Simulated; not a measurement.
# Si2Eu, r2SCAN +U: a self-consistent calculation at fixed positions

Program: an electronic-structure code (development build), plane waves with its own PAW datasets. The cell is a slab in vacuum. It was generated, and needn't be a real material.

## Input

Lengths are in Å, energies in eV and positions fractional. Keys for the starting density, mixing and convergence are left out.

```yaml
crystal:
  lattice:
    - [4.033712, 0.0, 0.0]
    - [2.019912, 3.488157, 0.0]
    - [0.0, 0.0, 16.314592]
  atoms:
    - { symbol: Si, position: [0.311762, 0.324119, 0.061645] }
    - { symbol: Si, position: [0.665974, 0.677956, 0.0679] }
    - { symbol: Eu, position: [0.992306, 0.019532, 0.198091], spin: 7.0 }
kpoints:
  mp_grid: { grid: [5, 5, 1], shift: [0.5, 0.0, 0.0] }
magnetization:
  spin_polarized: true
scf:
  occupations: { method: cold, width: 0.0227 }
hamiltonian:
  pseudopotentials: { kind: paw }
  xc: r2scan
  hubbard:
    projectors: all-electron-ortho-atomic
    sites: [{ species: Eu, l: f, u_eff: 7.42 }]
basis:
  ecutwfc: 500
```

## Result

- Free energy: -10057.3490 eV per cell, -3352.4497 eV per atom (its zero depends on the PAW datasets)
- Energy extrapolated to zero smearing: -10057.3489 eV per cell
- Valence electrons: 25
- k-points at the start of the run: 13
- Spin: collinear
- Total spin moment of the cell: about 7.6 μB

Electrons near each atom are the smooth valence density's integral over a sphere (radii in Å: Si 1.40, Eu 1.40). The spheres may overlap, only waves up to 11 Å⁻¹ are summed, and the values aren't ionic charges. The spin moments are the program's own, from other spheres that don't overlap.

| Atom | Electrons | Spin moment, μB |
|---|---|---|
| Si 1 | 3.48 | -0.01 |
| Si 2 | 3.50 | -0.01 |
| Eu 3 | 14.90 | 7.04 |

Eigenvalues of the Hubbard occupation matrices (spin up; spin down):

- Eu 3 4f: 0.99 0.99 0.99 0.99 1.00 1.00 1.00; 0.00 0.00 0.00 0.00 0.00 0.00 0.00

Long-wave Fourier components of the smooth valence density, as its integral over the cell times exp(-iG·r), in electrons:

| h k l | d, Å | Re | Im |
|---|---|---|---|
| 0 0 1 | 16.315 | 12.4 | -18.7 |
| 0 0 2 | 8.157 | -7.59 | -14.3 |
| 0 0 3 | 5.438 | -9.82 | 2.61 |
| 0 0 4 | 4.079 | 2.78 | 8.01 |
| 1 1 0 | 3.493 | 9.01 | -0.95 |
| 1 0 0 | 3.491 | 9.56 | 0.44 |
| 0 1 0 | 3.488 | 9.48 | -1.32 |
| 1 1 1 | 3.416 | 0.94 | -9.79 |
| 1 1 -1 | 3.416 | 2.67 | 9.09 |
| 1 0 1 | 3.413 | 2.77 | -9.60 |
| 1 0 -1 | 3.413 | 1.75 | 9.72 |
| 0 1 1 | 3.411 | 1.07 | -10.0 |
| 0 1 -1 | 3.411 | 3.45 | 9.14 |
| 0 0 5 | 3.263 | 9.38 | -1.45 |

This state isn't known to be the ground state.
